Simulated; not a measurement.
# TiNa5F6, r2SCAN: a self-consistent calculation at fixed positions

Program: an electronic-structure code (development build), plane waves with its own PAW datasets. The cell is a known structure type with other elements put in, at an estimated volume. It was generated, and needn't be a real material.

## Input

Lengths are in Å, energies in eV and positions fractional. Keys for the starting density, mixing and convergence are left out.

```yaml
crystal:
  lattice:
    - [3.004652, 5.152491, 0.0]
    - [3.004652, -5.152491, 0.0]
    - [2.100902, 0.0, -5.551321]
  atoms:
    - { symbol: Ti, position: [0.0, 0.0, 0.0] }
    - { symbol: Na, position: [0.66445, 0.33555, 0.0] }
    - { symbol: Na, position: [0.33555, 0.66445, 0.0] }
    - { symbol: Na, position: [0.5, 0.5, 0.5] }
    - { symbol: Na, position: [0.83044, 0.16956, 0.5] }
    - { symbol: Na, position: [0.16956, 0.83044, 0.5] }
    - { symbol: F, position: [0.62552, 0.91712, 0.21598] }
    - { symbol: F, position: [0.08288, 0.37448, 0.78402] }
    - { symbol: F, position: [0.37448, 0.08288, 0.78402] }
    - { symbol: F, position: [0.91712, 0.62552, 0.21598] }
    - { symbol: F, position: [0.76669, 0.76669, 0.79764] }
    - { symbol: F, position: [0.23331, 0.23331, 0.20236] }
kpoints:
  mp_grid: { grid: [4, 4, 3], shift: [0.5, 0.5, 0.0] }
magnetization:
  spin_polarized: false
scf:
  occupations: { method: fermi_dirac }
  lower_state_search: "off"
hamiltonian:
  pseudopotentials: { kind: paw }
  xc: r2scan
basis:
  ecutwfc: 500
```

## Result

- Free energy: -14818.8006 eV per cell, -1234.9001 eV per atom (its zero depends on the PAW datasets)
- Energy extrapolated to zero smearing: -14818.5980 eV per cell
- Valence electrons: 99
- k-points at the start of the run: 16
- Spin: not polarised

Electrons near each atom are the smooth valence density's integral over a sphere (radii in Å: Ti 1.40, Na 1.40, F 0.96). The spheres may overlap, only waves up to 11 Å⁻¹ are summed, and the values aren't ionic charges.

| Atom | Electrons |
|---|---|
| Ti 1 | 10.96 |
| Na 2 | 8.34 |
| Na 3 | 8.34 |
| Na 4 | 8.30 |
| Na 5 | 8.26 |
| Na 6 | 8.26 |
| F 7 | 6.73 |
| F 8 | 6.73 |
| F 9 | 6.73 |
| F 10 | 6.73 |
| F 11 | 6.73 |
| F 12 | 6.73 |

Long-wave Fourier components of the smooth valence density, as its integral over the cell times exp(-iG·r), in electrons:

| h k l | d, Å | Re | Im |
|---|---|---|---|
| 0 0 1 | 5.551 | 11.5 | 0.00 |
| 1 -1 0 | 5.152 | 8.13 | 0.00 |
| 0 1 0 | 4.934 | 4.86 | 0.00 |
| 1 0 0 | 4.934 | 4.86 | 0.00 |
| 0 1 1 | 4.435 | 5.40 | 0.00 |
| 1 0 1 | 4.435 | 5.40 | 0.00 |
| 1 -1 1 | 3.776 | 4.27 | 0.00 |
| 1 -1 -1 | 3.776 | 4.27 | 0.00 |
| 0 1 -1 | 3.224 | -1.03 | 0.00 |
| 1 0 -1 | 3.224 | -1.03 | 0.00 |
| 1 1 1 | 2.966 | -3.51 | 0.00 |
| 1 -2 0 | 2.931 | -0.91 | 0.00 |
| 2 -1 0 | 2.931 | -0.91 | 0.00 |
| 0 1 2 | 2.823 | -3.13 | 0.00 |

This state isn't known to be the ground state.
